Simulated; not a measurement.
# F2Sr2Se2Cu2, PBE +U: a self-consistent calculation at fixed positions

Program: an electronic-structure code (development build), plane waves with its own PAW datasets. The cell matches entry 1528748 of the Crystallography Open Database, at 0.974 times its volume per atom.

## Input

Lengths are in Å, energies in eV and positions fractional. Keys for the starting density, mixing and convergence are left out.

```yaml
crystal:
  lattice:
    - [4.027127, 0.0, 0.0]
    - [0.0, 4.027127, 0.0]
    - [0.0, 0.0, 8.763933]
  atoms:
    - { symbol: F, position: [0.25, 0.75, 0.5] }
    - { symbol: F, position: [0.75, 0.25, 0.5] }
    - { symbol: Sr, position: [0.25, 0.25, 0.1601] }
    - { symbol: Sr, position: [0.75, 0.75, 0.8399] }
    - { symbol: Se, position: [0.25, 0.25, 0.6708] }
    - { symbol: Se, position: [0.75, 0.75, 0.3292] }
    - { symbol: Cu, position: [0.25, 0.75, 0.0] }
    - { symbol: Cu, position: [0.75, 0.25, 0.0] }
kpoints:
  mp_grid: { grid: [5, 5, 2], shift: [0.0, 0.0, 0.5] }
magnetization:
  spin_polarized: false
scf:
  occupations: { method: fermi_dirac }
  lower_state_search: "off"
hamiltonian:
  pseudopotentials: { kind: paw }
  xc: pbe
  hubbard:
    projectors: all-electron-ortho-atomic
    sites: [{ species: Cu, l: d, u_eff: 4.88 }]
basis:
  ecutwfc: 420
```

## Result

- Free energy: -32885.2685 eV per cell, -4110.6586 eV per atom (its zero depends on the PAW datasets)
- Energy extrapolated to zero smearing: -32885.1247 eV per cell
- Valence electrons: 104
- k-points at the start of the run: 6
- Spin: not polarised

Electrons near each atom are the smooth valence density's integral over a sphere (radii in Å: F 0.96, Sr 1.40, Se 1.40, Cu 1.40). The spheres may overlap, only waves up to 11 Å⁻¹ are summed, and the values aren't ionic charges.

| Atom | Electrons |
|---|---|
| F 1 | 6.57 |
| F 2 | 6.57 |
| Sr 3 | 8.44 |
| Sr 4 | 8.44 |
| Se 5 | 14.60 |
| Se 6 | 14.60 |
| Cu 7 | 18.75 |
| Cu 8 | 18.75 |

Eigenvalues of the Hubbard occupation matrices (for one spin):

- Cu 7 3d: 0.98 0.99 0.99 0.99 0.99
- Cu 8 3d: 0.98 0.99 0.99 0.99 0.99

Long-wave Fourier components of the smooth valence density, as its integral over the cell times exp(-iG·r), in electrons:

| h k l | d, Å | Re | Im |
|---|---|---|---|
| 0 0 1 | 8.764 | 18.1 | 0.00 |
| 0 0 2 | 4.382 | 25.8 | 0.00 |
| 0 1 1 | 3.659 | 11.7 | 0.00 |
| 0 1 -1 | 3.659 | -11.7 | 0.00 |
| 1 0 1 | 3.659 | 11.7 | 0.00 |
| 1 0 -1 | 3.659 | -11.7 | 0.00 |
| 0 1 2 | 2.965 | -26.1 | 0.00 |
| 0 1 -2 | 2.965 | 26.1 | 0.00 |
| 1 0 2 | 2.965 | -26.1 | 0.00 |
| 1 0 -2 | 2.965 | 26.1 | 0.00 |
| 0 0 3 | 2.921 | 30.3 | 0.00 |
| 1 1 0 | 2.848 | 9.68 | 0.00 |
| 1 -1 0 | 2.848 | -9.68 | 0.00 |
| 1 1 1 | 2.708 | 22.6 | 0.00 |

This state isn't known to be the ground state.
